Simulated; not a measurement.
# Se4Er2Rb2, PBE: a self-consistent calculation at fixed positions

Program: an electronic-structure code (development build), plane waves with its own PAW datasets. The cell matches entry 4318777 of the Crystallography Open Database, at 0.965 times its volume per atom.

## Input

Lengths are in Å, energies in eV and positions fractional. Keys for the starting density, mixing and convergence are left out.

```yaml
crystal:
  lattice:
    - [0.0, 2.37012439, 15.53217208]
    - [-2.05258002, -1.18505231, 15.53217208]
    - [2.05258002, -1.18505231, 15.53217208]
  atoms:
    - { symbol: Se, position: [0.1161, 0.1161, 0.1161] }
    - { symbol: Se, position: [0.6161, 0.6161, 0.6161] }
    - { symbol: Se, position: [0.3839, 0.3839, 0.3839] }
    - { symbol: Se, position: [0.8839, 0.8839, 0.8839] }
    - { symbol: Er, position: [0.25, 0.25, 0.25], spin: 3.0 }
    - { symbol: Er, position: [0.75, 0.75, 0.75], spin: -3.0 }
    - { symbol: Rb, position: [0.0, 0.0, 0.0] }
    - { symbol: Rb, position: [0.5, 0.5, 0.5] }
kpoints:
  mp_grid: { grid: [5, 5, 5], shift: [0.5, 0.5, 0.5] }
magnetization:
  spin_polarized: true
scf:
  occupations: { method: cold, width: 0.1396 }
hamiltonian:
  pseudopotentials: { kind: paw }
  xc: pbe
basis:
  ecutwfc: 420
```

## Result

- Free energy: -52598.2612 eV per cell, -6574.7826 eV per atom (its zero depends on the PAW datasets)
- Energy extrapolated to zero smearing: -52598.2569 eV per cell
- Valence electrons: 126
- k-points at the start of the run: 63 (the crystal's symmetry wasn't imposed)
- Spin: collinear
- Total spin moment of the cell: about 0.0 μB

Electrons near each atom are the smooth valence density's integral over a sphere (radii in Å: Se 1.40, Er 1.40, Rb 1.40). The spheres may overlap, only waves up to 11 Å⁻¹ are summed, and the values aren't ionic charges. The spin moments are the program's own, from other spheres that don't overlap.

| Atom | Electrons | Spin moment, μB |
|---|---|---|
| Se 1 | 15.14 | -0.04 |
| Se 2 | 15.14 | 0.04 |
| Se 3 | 15.14 | -0.04 |
| Se 4 | 15.14 | 0.04 |
| Er 5 | 19.85 | 2.76 |
| Er 6 | 19.85 | -2.76 |
| Rb 7 | 7.51 | 0.00 |
| Rb 8 | 7.51 | 0.00 |

Long-wave Fourier components of the smooth valence density, as its integral over the cell times exp(-iG·r), in electrons:

| h k l | d, Å | Re | Im |
|---|---|---|---|
| 2 2 2 | 7.766 | -44.9 | 0.00 |
| 4 4 4 | 3.883 | 4.36 | 0.00 |
| 0 1 1 | 3.514 | -16.2 | 0.00 |
| 1 0 1 | 3.514 | -16.2 | 0.00 |
| 1 1 0 | 3.514 | -16.1 | 0.00 |
| 2 1 1 | 3.400 | -5.40 | 0.00 |
| 1 1 2 | 3.400 | -5.40 | 0.00 |
| 1 2 1 | 3.400 | -5.40 | 0.00 |
| 2 3 3 | 3.035 | 77.4 | 0.00 |
| 3 2 3 | 3.035 | 77.4 | 0.00 |
| 3 3 2 | 3.035 | 77.4 | 0.00 |
| 4 3 3 | 2.826 | 2.24 | 0.00 |
| 3 3 4 | 2.826 | 2.25 | 0.00 |
| 3 4 3 | 2.826 | 2.24 | 0.00 |

This state isn't known to be the ground state. An open f shell has many self-consistent states, and a run often ends in a higher one.
